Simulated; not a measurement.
# Cu2Bi2S4, PBE: a self-consistent calculation at fixed positions

Program: an electronic-structure code (development build), plane waves with its own PAW datasets. The cell is a known structure type with other elements put in, at an estimated volume. It was generated, and needn't be a real material.

## Input

Lengths are in Å, energies in eV and positions fractional. Keys for the starting density, mixing and convergence are left out.

```yaml
crystal:
  lattice:
    - [0.0, 5.767311, 0.0]
    - [5.767311, 0.0, 0.0]
    - [2.883656, 2.883656, -5.648393]
  atoms:
    - { symbol: Cu, position: [0.0, 0.0, 0.0] }
    - { symbol: Cu, position: [0.75, 0.25, 0.5] }
    - { symbol: Bi, position: [0.5, 0.5, 0.0] }
    - { symbol: Bi, position: [0.25, 0.75, 0.5] }
    - { symbol: S, position: [0.375, 0.37885, 0.75] }
    - { symbol: S, position: [0.62115, 0.125, 0.25] }
    - { symbol: S, position: [0.875, 0.87115, 0.75] }
    - { symbol: S, position: [0.12885, 0.625, 0.25] }
kpoints:
  mp_grid: { grid: [4, 4, 3], shift: [0.5, 0.5, 0.0] }
magnetization:
  spin_polarized: false
scf:
  occupations: { method: fermi_dirac, width: 0.012 }
  lower_state_search: "off"
hamiltonian:
  pseudopotentials: { kind: paw }
  xc: pbe
basis:
  ecutwfc: 420
```

## Result

- Free energy: -41650.1985 eV per cell, -5206.2748 eV per atom (its zero depends on the PAW datasets)
- Energy extrapolated to zero smearing: -41650.1985 eV per cell
- Valence electrons: 92
- k-points at the start of the run: 16
- Spin: not polarised

Electrons near each atom are the smooth valence density's integral over a sphere (radii in Å: Cu 1.40, Bi 1.40, S 1.32). The spheres may overlap, only waves up to 11 Å⁻¹ are summed, and the values aren't ionic charges.

| Atom | Electrons |
|---|---|
| Cu 1 | 18.28 |
| Cu 2 | 18.28 |
| Bi 3 | 12.99 |
| Bi 4 | 12.99 |
| S 5 | 5.49 |
| S 6 | 5.49 |
| S 7 | 5.49 |
| S 8 | 5.49 |

Long-wave Fourier components of the smooth valence density, as the integral over the cell of the density times exp(-iG·r), in electrons:

| h k l | d, Å | Re | Im |
|---|---|---|---|
| 0 1 0 | 5.137 | 5.44 | -5.44 |
| 1 0 0 | 5.137 | 5.44 | 5.44 |
| 0 1 1 | 5.137 | 5.44 | 5.44 |
| 1 0 1 | 5.137 | 5.44 | -5.44 |
| 1 1 0 | 3.306 | 47.6 | 12.4 |
| 1 1 2 | 3.306 | 47.6 | -12.4 |
| 1 -1 1 | 3.306 | 47.6 | 12.4 |
| 1 -1 -1 | 3.306 | 47.6 | -12.4 |
| 0 1 -1 | 3.153 | 6.73 | 6.73 |
| 1 0 -1 | 3.153 | 6.73 | -6.73 |
| 0 1 2 | 3.153 | 6.73 | -6.73 |
| 1 0 2 | 3.153 | 6.73 | 6.73 |
| 0 2 1 | 2.884 | 33.9 | 0.00 |
| 2 0 1 | 2.884 | 33.9 | 0.00 |

This state isn't known to be the ground state.
